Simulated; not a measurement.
# SeRb2Tl6, r2SCAN: a self-consistent calculation at fixed positions

Program: an electronic-structure code (development build), plane waves with its own PAW datasets. The cell is a known structure type with other elements put in, then strained and with its atoms displaced. It was generated, and needn't be a real material.

## Input

Lengths are in Å, energies in eV and positions fractional. Keys for the starting density, mixing and convergence are left out.

```yaml
crystal:
  lattice:
    - [-0.033093, 5.145859, 5.221377]
    - [5.197063, -0.070461, 5.258744]
    - [5.155167, 5.14133, -0.028565]
  atoms:
    - { symbol: Se, position: [0.004036, 0.007298, 0.990417] }
    - { symbol: Rb, position: [0.219533, 0.279874, 0.255154] }
    - { symbol: Rb, position: [0.754763, 0.757476, 0.736513] }
    - { symbol: Tl, position: [0.763332, 0.254935, 0.238217] }
    - { symbol: Tl, position: [0.245382, 0.75113, 0.231393] }
    - { symbol: Tl, position: [0.252845, 0.755726, 0.770756] }
    - { symbol: Tl, position: [0.764471, 0.244792, 0.754567] }
    - { symbol: Tl, position: [0.229169, 0.257408, 0.761245] }
    - { symbol: Tl, position: [0.747755, 0.758171, 0.235733] }
kpoints:
  mp_grid: { grid: [3, 3, 3], shift: [0.5, 0.5, 0.0] }
magnetization:
  spin_polarized: false
scf:
  occupations: { method: fermi_dirac }
  lower_state_search: "off"
hamiltonian:
  pseudopotentials: { kind: paw }
  xc: r2scan
basis:
  ecutwfc: 500
```

## Result

- Free energy: -80783.2064 eV per cell, -8975.9118 eV per atom (its zero depends on the PAW datasets)
- Energy extrapolated to zero smearing: -80783.1504 eV per cell
- Valence electrons: 112
- k-points at the start of the run: 14
- Spin: not polarised

Electrons near each atom are the smooth valence density's integral over a sphere (radii in Å: Se 1.40, Rb 1.40, Tl 1.40). The spheres may overlap, only waves up to 11 Å⁻¹ are summed, and the values aren't ionic charges.

| Atom | Electrons |
|---|---|
| Se 1 | 15.68 |
| Rb 2 | 7.50 |
| Rb 3 | 7.49 |
| Tl 4 | 11.34 |
| Tl 5 | 11.38 |
| Tl 6 | 11.40 |
| Tl 7 | 11.39 |
| Tl 8 | 11.38 |
| Tl 9 | 11.32 |

Long-wave Fourier components of the smooth valence density, as its integral over the cell times exp(-iG·r), in electrons:

| h k l | d, Å | Re | Im |
|---|---|---|---|
| 0 1 0 | 6.072 | 13.8 | -0.53 |
| 1 0 0 | 6.014 | 19.1 | -0.24 |
| 0 0 1 | 6.006 | 18.9 | 0.88 |
| 1 1 1 | 5.963 | 18.0 | -0.29 |
| 1 1 0 | 5.254 | 21.2 | -3.08 |
| 0 1 1 | 5.192 | 21.3 | 2.99 |
| 1 0 1 | 5.178 | 21.2 | -1.14 |
| 0 1 -1 | 3.712 | 5.69 | -1.34 |
| 1 2 1 | 3.696 | 5.79 | 1.35 |
| 1 -1 0 | 3.693 | 5.35 | 5.32 |
| 1 0 -1 | 3.690 | 5.88 | -2.38 |
| 2 1 1 | 3.665 | 5.80 | -4.10 |
| 1 1 2 | 3.640 | 6.32 | 2.59 |
| 1 2 0 | 3.177 | 9.88 | -1.24 |

This state isn't known to be the ground state.
